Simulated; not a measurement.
# KBr, r2SCAN with spin-orbit coupling: a self-consistent calculation at fixed positions

Program: an electronic-structure code (development build), plane waves with its own PAW datasets. The cell is a known structure type with other elements put in, then strained and with its atoms displaced. It was generated, and needn't be a real material.

## Input

Lengths are in Å, energies in eV and positions fractional. Keys for the starting density, mixing and convergence are left out.

```yaml
crystal:
  lattice:
    - [-0.000507, 3.306999, 3.307132]
    - [3.306162, -7.1e-05, 3.306697]
    - [3.306169, 3.30657, -7.8e-05]
  atoms:
    - { symbol: K, position: [0.961876, 0.995186, 0.059469] }
    - { symbol: Br, position: [0.42204, 0.540413, 0.502806] }
kpoints:
  mp_grid: { grid: [5, 5, 5], shift: [0.0, 0.0, 0.0] }
magnetization:
  noncollinear: true
  spin_orbit: true
scf:
  occupations: { method: fermi_dirac }
hamiltonian:
  pseudopotentials: { kind: paw_fr }
  xc: r2scan
basis:
  ecutwfc: 500
```

## Result

- Free energy: -4335.3018 eV per cell, -2167.6509 eV per atom (its zero depends on the PAW datasets)
- Energy extrapolated to zero smearing: -4335.3018 eV per cell
- Valence electrons: 16
- k-points at the start of the run: 63
- Spin: spinor wavefunctions, with every site's spin moment under 0.01 μB

Electrons near each atom are the smooth valence density's integral over a sphere (radii in Å: K 1.40, Br 1.40). The spheres may overlap, only waves up to 11 Å⁻¹ are summed, and the values aren't ionic charges.

| Atom | Electrons |
|---|---|
| K 1 | 7.83 |
| Br 2 | 6.13 |

Long-wave Fourier components of the smooth valence density, as its integral over the cell times exp(-iG·r), in electrons:

| h k l | d, Å | Re | Im |
|---|---|---|---|
| 1 0 0 | 3.819 | 2.19 | -0.54 |
| 0 0 1 | 3.818 | 1.45 | -2.14 |
| 0 1 0 | 3.818 | 2.00 | 1.24 |
| 1 1 1 | 3.818 | 1.93 | -1.54 |
| 1 1 0 | 3.307 | 8.64 | 2.27 |
| 1 0 1 | 3.307 | 8.50 | 0.85 |
| 0 1 1 | 3.306 | 8.49 | -2.77 |
| 2 1 1 | 2.338 | 4.91 | 1.49 |
| 1 0 -1 | 2.338 | 4.43 | 2.92 |
| 1 -1 0 | 2.338 | 4.82 | 1.81 |
| 0 1 -1 | 2.338 | 4.96 | 1.14 |
| 1 2 1 | 2.338 | 5.30 | -0.33 |
| 1 1 2 | 2.338 | 4.85 | -1.45 |
| 2 1 0 | 1.994 | 2.04 | 0.96 |

This state isn't known to be the ground state.
